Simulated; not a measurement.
# CrCoNi, PBEsol: a self-consistent calculation at fixed positions

Program: an electronic-structure code (development build), plane waves with its own PAW datasets. The cell is a known structure type with other elements put in, at an estimated volume. It was generated, and needn't be a real material.

## Input

Lengths are in Å, energies in eV and positions fractional. Keys for the starting density, mixing and convergence are left out.

```yaml
crystal:
  lattice:
    - [2.58116451, 0.0, 0.0]
    - [-1.29058226, 2.23535404, 0.0]
    - [0.0, 0.0, 6.32240761]
  atoms:
    - { symbol: Cr, position: [0.0, 0.0, 0.0], spin: 2.67, spin_axis: [-0.43935, 0.83156, -0.33983] }
    - { symbol: Co, position: [0.333333333, 0.666666667, 0.333333333], spin: 2.67, spin_axis: [0.6727, -0.6343, 0.38096] }
    - { symbol: Ni, position: [0.666666667, 0.333333333, 0.666666667], spin: 1.78, spin_axis: [0.78694, -0.49965, -0.36205] }
kpoints:
  mp_grid: { grid: [8, 8, 3], shift: [0.0, 0.0, 0.5] }
magnetization:
  noncollinear: true
  spin_orbit: false
scf:
  occupations: { method: methfessel_paxton, width: 0.1223 }
hamiltonian:
  pseudopotentials: { kind: paw }
  xc: pbesol
basis:
  ecutwfc: 420
```

## Result

The moments were held by a constraint that the input above leaves out: spin_locking {"lock_directions": true}.

- Free energy: -14246.4171 eV per cell, -4748.8057 eV per atom (its zero depends on the PAW datasets)
- Energy extrapolated to zero smearing: -14246.4173 eV per cell
- Valence electrons: 49
- k-points at the start of the run: 45
- Spin: spinor wavefunctions
- Total spin moment of the cell: about (0.7, -0.5, 0.3) μB

Electrons near each atom are the smooth valence density's integral over a sphere (radii in Å: Cr 1.40, Co 1.39, Ni 1.38). The spheres may overlap, only waves up to 11 Å⁻¹ are summed, and the values aren't ionic charges. The spin moments are the program's own, under a smooth weight round each atom that overlaps its neighbours', so an atom can show some of a neighbour's spin and they needn't add up to the total.

| Atom | Electrons | Spin moment (x, y, z), μB |
|---|---|---|
| Cr 1 | 13.67 | -0.17, 0.33, -0.14 |
| Co 2 | 16.81 | 0.81, -0.76, 0.46 |
| Ni 3 | 17.81 | 0.11, -0.07, -0.05 |

Long-wave Fourier components of the smooth valence density, as its integral over the cell times exp(-iG·r), in electrons:

| h k l | d, Å | Re | Im |
|---|---|---|---|
| 0 0 1 | 6.322 | -3.62 | 0.88 |
| 0 0 2 | 3.161 | -3.74 | -0.91 |
| 1 0 0 | 2.235 | -3.58 | 0.83 |
| 0 1 0 | 2.235 | -3.58 | -0.83 |
| 1 -1 0 | 2.235 | -3.58 | -0.83 |
| 0 1 1 | 2.107 | 27.7 | 0.00 |
| 0 1 -1 | 2.107 | -3.54 | 0.82 |
| 1 0 1 | 2.107 | -3.54 | -0.82 |
| 1 0 -1 | 2.107 | 27.7 | 0.00 |
| 1 -1 1 | 2.107 | 27.7 | 0.00 |
| 1 -1 -1 | 2.107 | -3.54 | 0.82 |
| 0 0 3 | 2.107 | 27.8 | 0.00 |
| 0 1 2 | 1.825 | -3.28 | 0.74 |
| 0 1 -2 | 1.825 | 24.2 | 0.00 |
